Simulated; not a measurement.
# V2F6, LDA with spin-orbit coupling: a self-consistent calculation at fixed positions

Program: an electronic-structure code (development build), plane waves with its own PAW datasets. The cell is strained, with displaced atoms. It was generated, and needn't be a real material.

## Input

Lengths are in Å, energies in eV and positions fractional. Keys for the starting density, mixing and convergence are left out.

```yaml
crystal:
  lattice:
    - [5.194811, -0.001106, -0.045828]
    - [-2.598363, 4.518541, 0.02703]
    - [-2.637446, 1.510665, 4.523125]
  atoms:
    - { symbol: V, position: [0.013709, 0.001364, 0.004394], spin: 2, spin_axis: [-0.48398, 0.27721, 0.83001] }
    - { symbol: V, position: [0.50604, 0.506562, 0.500489], spin: 2, spin_axis: [-0.48398, 0.27721, 0.83001] }
    - { symbol: F, position: [0.640909, 0.752066, 0.736475] }
    - { symbol: F, position: [0.23336, 0.143476, 0.74866] }
    - { symbol: F, position: [0.853284, 0.355273, 0.756699] }
    - { symbol: F, position: [0.353978, 0.255082, 0.255898] }
    - { symbol: F, position: [0.76099, 0.856306, 0.253808] }
    - { symbol: F, position: [0.141733, 0.65255, 0.247106] }
kpoints:
  mp_grid: { grid: [4, 4, 4], shift: [0.0, 0.0, 0.0] }
magnetization:
  noncollinear: true
  spin_orbit: true
scf:
  occupations: { method: fermi_dirac }
hamiltonian:
  pseudopotentials: { kind: paw_fr }
  xc: lda
basis:
  ecutwfc: 420
```

## Result

- Free energy: -10489.2392 eV per cell, -1311.1549 eV per atom (its zero depends on the PAW datasets)
- Energy extrapolated to zero smearing: -10489.1422 eV per cell
- Valence electrons: 68
- k-points at the start of the run: 64
- Spin: spinor wavefunctions
- Total spin moment of the cell: about (-1.9, 1.1, 3.3) μB

Electrons near each atom are the smooth valence density's integral over a sphere (radii in Å: V 1.40, F 0.96). The spheres may overlap, only waves up to 11 Å⁻¹ are summed, and the values aren't ionic charges. The spin moments are the program's own, under a smooth weight round each atom that overlaps its neighbours', so an atom can show some of a neighbour's spin and they needn't add up to the total.

| Atom | Electrons | Spin moment (x, y, z), μB |
|---|---|---|
| V 1 | 12.92 | -0.81, 0.47, 1.39 |
| V 2 | 12.82 | -0.83, 0.47, 1.42 |
| F 3 | 6.70 | -0.10, 0.06, 0.17 |
| F 4 | 6.71 | -0.10, 0.06, 0.17 |
| F 5 | 6.71 | -0.10, 0.06, 0.17 |
| F 6 | 6.71 | -0.10, 0.06, 0.18 |
| F 7 | 6.70 | -0.09, 0.05, 0.16 |
| F 8 | 6.72 | -0.11, 0.06, 0.19 |

Long-wave Fourier components of the smooth valence density, as its integral over the cell times exp(-iG·r), in electrons:

| h k l | d, Å | Re | Im |
|---|---|---|---|
| 0 0 1 | 4.498 | -0.60 | -0.26 |
| 1 -1 -1 | 4.293 | -0.04 | -0.62 |
| 0 1 0 | 4.282 | 0.21 | 0.52 |
| 1 0 0 | 4.253 | 1.00 | -0.44 |
| 1 0 -1 | 3.770 | 26.1 | -1.00 |
| 0 1 1 | 3.757 | 25.3 | -1.19 |
| 1 -1 0 | 3.718 | 25.9 | -0.64 |
| 1 -1 -2 | 2.721 | 8.29 | 0.36 |
| 0 1 -1 | 2.701 | 8.86 | -0.58 |
| 1 0 1 | 2.681 | 9.78 | -1.42 |
| 1 -2 -1 | 2.606 | 1.48 | -0.81 |
| 1 1 0 | 2.605 | 2.37 | -1.41 |
| 2 -1 -1 | 2.597 | 1.12 | -2.07 |
| 1 0 -2 | 2.330 | -0.95 | -0.36 |

This state isn't known to be the ground state.
